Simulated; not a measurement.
# Br8Pa2, r2SCAN: a self-consistent calculation at fixed positions

Program: an electronic-structure code (development build), plane waves with its own PAW datasets. The cell is a known structure type with other elements put in, at an estimated volume. It was generated, and needn't be a real material.

## Input

Lengths are in Å, energies in eV and positions fractional. Keys for the starting density, mixing and convergence are left out.

```yaml
crystal:
  lattice:
    - [-4.4156, 4.4156, 3.943309]
    - [4.4156, -4.4156, 3.943309]
    - [4.4156, 4.4156, -3.943309]
  atoms:
    - { symbol: Br, position: [0.352, 0.795, 0.557] }
    - { symbol: Br, position: [0.795, 0.738, 0.443] }
    - { symbol: Br, position: [0.738, 0.795, 0.943] }
    - { symbol: Br, position: [0.795, 0.352, 0.057] }
    - { symbol: Br, position: [0.648, 0.205, 0.443] }
    - { symbol: Br, position: [0.205, 0.648, 0.943] }
    - { symbol: Br, position: [0.262, 0.205, 0.057] }
    - { symbol: Br, position: [0.205, 0.262, 0.557] }
    - { symbol: Pa, position: [0.125, 0.875, 0.25] }
    - { symbol: Pa, position: [0.875, 0.125, 0.75] }
kpoints:
  mp_grid: { grid: [3, 3, 3], shift: [0.0, 0.0, 0.0] }
magnetization:
  spin_polarized: false
scf:
  occupations: { method: fermi_dirac }
  lower_state_search: "off"
hamiltonian:
  pseudopotentials: { kind: paw }
  xc: r2scan
basis:
  ecutwfc: 500
```

## Result

- Free energy: -49674.2491 eV per cell, -4967.4249 eV per atom (its zero depends on the PAW datasets)
- Energy extrapolated to zero smearing: -49673.9970 eV per cell
- Valence electrons: 82
- k-points at the start of the run: 6
- Spin: not polarised

Electrons near each atom are the smooth valence density's integral over a sphere (radii in Å: Br 1.40, Pa 1.40). The spheres may overlap, only waves up to 11 Å⁻¹ are summed, and the values aren't ionic charges.

| Atom | Electrons |
|---|---|
| Br 1 | 6.15 |
| Br 2 | 6.15 |
| Br 3 | 6.15 |
| Br 4 | 6.15 |
| Br 5 | 6.15 |
| Br 6 | 6.15 |
| Br 7 | 6.15 |
| Br 8 | 6.15 |
| Pa 9 | 9.60 |
| Pa 10 | 9.60 |

Long-wave Fourier components of the smooth valence density, as its integral over the cell times exp(-iG·r), in electrons:

| h k l | d, Å | Re | Im |
|---|---|---|---|
| 0 1 0 | 5.882 | 12.1 | 0.00 |
| 0 1 -1 | 5.882 | -12.1 | 0.00 |
| 1 0 0 | 5.882 | 12.1 | 0.00 |
| 1 0 -1 | 5.882 | 12.1 | 0.00 |
| 1 -1 1 | 4.416 | -19.6 | 0.00 |
| 1 -1 -1 | 4.416 | 19.6 | 0.00 |
| 0 1 1 | 3.531 | 0.33 | 0.00 |
| 0 1 -2 | 3.531 | -0.33 | 0.00 |
| 1 0 1 | 3.531 | -0.33 | 0.00 |
| 1 0 -2 | 3.531 | -0.33 | 0.00 |
| 1 -2 0 | 3.531 | -0.33 | 0.00 |
| 1 -2 1 | 3.531 | -0.33 | 0.00 |
| 2 -1 0 | 3.531 | -0.33 | 0.00 |
| 2 -1 -1 | 3.531 | 0.33 | 0.00 |

This state isn't known to be the ground state.
